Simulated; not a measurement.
# Bi2LaIO4, r2SCAN: a self-consistent calculation at fixed positions

Program: an electronic-structure code (development build), plane waves with its own PAW datasets. The cell is a known structure type with other elements put in, then strained and with its atoms displaced. It was generated, and needn't be a real material.

## Input

Lengths are in Å, energies in eV and positions fractional. Keys for the starting density, mixing and convergence are left out.

```yaml
crystal:
  lattice:
    - [3.800564, 0.05759, -0.023074]
    - [0.05759, 4.062166, -0.023258]
    - [-0.056548, -0.056997, 9.78566]
  atoms:
    - { symbol: Bi, position: [0.488734, 0.487747, 0.749943] }
    - { symbol: Bi, position: [0.491941, 0.485987, 0.251448] }
    - { symbol: La, position: [0.975349, 0.005205, 0.00324] }
    - { symbol: I, position: [0.028428, 0.986429, 0.503822] }
    - { symbol: O, position: [0.504214, 0.993482, 0.856132] }
    - { symbol: O, position: [0.989856, 0.519765, 0.860911] }
    - { symbol: O, position: [0.490214, 0.980997, 0.140974] }
    - { symbol: O, position: [0.997598, 0.48793, 0.13003] }
kpoints:
  mp_grid: { grid: [5, 5, 2], shift: [0.5, 0.5, 0.5] }
magnetization:
  spin_polarized: false
scf:
  occupations: { method: fermi_dirac }
  lower_state_search: "off"
hamiltonian:
  pseudopotentials: { kind: paw }
  xc: r2scan
basis:
  ecutwfc: 500
```

## Result

- Free energy: -40894.2313 eV per cell, -5111.7789 eV per atom (its zero depends on the PAW datasets)
- Energy extrapolated to zero smearing: -40894.2313 eV per cell
- Valence electrons: 82
- k-points at the start of the run: 25
- Spin: not polarised

Electrons near each atom are the smooth valence density's integral over a sphere (radii in Å: Bi 1.40, La 1.40, I 1.40, O 0.95). The spheres may overlap, only waves up to 11 Å⁻¹ are summed, and the values aren't ionic charges.

| Atom | Electrons |
|---|---|
| Bi 1 | 12.71 |
| Bi 2 | 12.65 |
| La 3 | 8.46 |
| I 4 | 15.12 |
| O 5 | 5.74 |
| O 6 | 5.76 |
| O 7 | 5.75 |
| O 8 | 5.75 |

Long-wave Fourier components of the smooth valence density, as the integral over the cell of the density times exp(-iG·r), in electrons:

| h k l | d, Å | Re | Im |
|---|---|---|---|
| 0 0 1 | 9.785 | 8.76 | 0.51 |
| 0 0 2 | 4.892 | -5.20 | -0.86 |
| 0 1 0 | 4.061 | -1.26 | 0.31 |
| 1 0 0 | 3.799 | -1.59 | -2.21 |
| 0 1 -1 | 3.766 | -5.86 | -0.59 |
| 0 1 1 | 3.736 | -7.03 | -0.48 |
| 1 0 -1 | 3.555 | -5.28 | 2.73 |
| 1 0 1 | 3.528 | -5.81 | 3.28 |
| 0 0 3 | 3.262 | -22.3 | -0.43 |
| 0 1 -2 | 3.142 | 30.9 | 2.59 |
| 0 1 2 | 3.107 | 29.5 | 1.13 |
| 1 0 -2 | 3.018 | 31.4 | 0.55 |
| 1 0 2 | 2.984 | 29.7 | -1.05 |
| 1 1 0 | 2.816 | 10.2 | 0.66 |

This state isn't known to be the ground state.
